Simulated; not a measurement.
# KCu4As3, a composed functional: a self-consistent calculation at fixed positions

Program: an electronic-structure code (development build), plane waves with its own PAW datasets. The cell is a known structure type with other elements put in, then strained and with its atoms displaced. It was generated, and needn't be a real material.

## Input

Lengths are in Å, energies in eV and positions fractional. Keys for the starting density, mixing and convergence are left out.

```yaml
crystal:
  lattice:
    - [4.067442, 0.009431, 0.125118]
    - [-2.025553, 3.589967, -0.045665]
    - [-1.692045, 1.24636, 11.086842]
  atoms:
    - { symbol: K, position: [0.511111, 0.526482, 0.500945] }
    - { symbol: Cu, position: [0.115653, 0.9073, 0.257335] }
    - { symbol: Cu, position: [0.885148, 0.090328, 0.72603] }
    - { symbol: Cu, position: [0.25477, 0.683078, 0.901491] }
    - { symbol: Cu, position: [0.683416, 0.274202, 0.094461] }
    - { symbol: As, position: [0.230955, 0.773401, 0.685843] }
    - { symbol: As, position: [0.809123, 0.268198, 0.304804] }
    - { symbol: As, position: [0.982386, 0.984473, 0.009497] }
kpoints:
  mp_grid: { grid: [5, 5, 2], shift: [0.0, 0.0, 0.0] }
magnetization:
  spin_polarized: false
scf:
  occupations: { method: cold, width: 0.0116 }
  lower_state_search: "off"
hamiltonian:
  pseudopotentials: { kind: paw }
  xc: { exchange: r2scan, correlation: pbe }
basis:
  ecutwfc: 500
```

## Result

- Free energy: -42656.8730 eV per cell, -5332.1091 eV per atom (its zero depends on the PAW datasets)
- Energy extrapolated to zero smearing: -42656.8730 eV per cell
- Valence electrons: 130
- k-points at the start of the run: 26
- Spin: not polarised

Electrons near each atom are the smooth valence density's integral over a sphere (radii in Å: K 1.40, Cu 1.40, As 1.40). The spheres may overlap, only waves up to 11 Å⁻¹ are summed, and the values aren't ionic charges.

| Atom | Electrons |
|---|---|
| K 1 | 7.91 |
| Cu 2 | 18.53 |
| Cu 3 | 18.51 |
| Cu 4 | 18.34 |
| Cu 5 | 18.50 |
| As 6 | 14.21 |
| As 7 | 14.18 |
| As 8 | 14.04 |

Long-wave Fourier components of the smooth valence density, as its integral over the cell times exp(-iG·r), in electrons:

| h k l | d, Å | Re | Im |
|---|---|---|---|
| 0 0 1 | 11.128 | 22.2 | -0.92 |
| 0 0 2 | 5.564 | -20.8 | -6.05 |
| 0 0 3 | 3.709 | 27.1 | 1.04 |
| 0 1 0 | 3.570 | 23.1 | 1.05 |
| 1 0 0 | 3.545 | 27.0 | -0.46 |
| 0 1 1 | 3.521 | -13.7 | -1.16 |
| 1 -1 -1 | 3.493 | 22.9 | -2.27 |
| 1 -1 0 | 3.488 | -23.3 | -1.11 |
| 1 0 -1 | 3.425 | -9.41 | -0.25 |
| 1 0 1 | 3.331 | 22.4 | -0.35 |
| 0 1 -1 | 3.290 | 25.9 | -0.38 |
| 1 -1 -2 | 3.196 | 25.2 | 2.65 |
| 1 -1 1 | 3.185 | -41.5 | -3.95 |
| 0 1 2 | 3.177 | -37.8 | -8.15 |

This state isn't known to be the ground state.
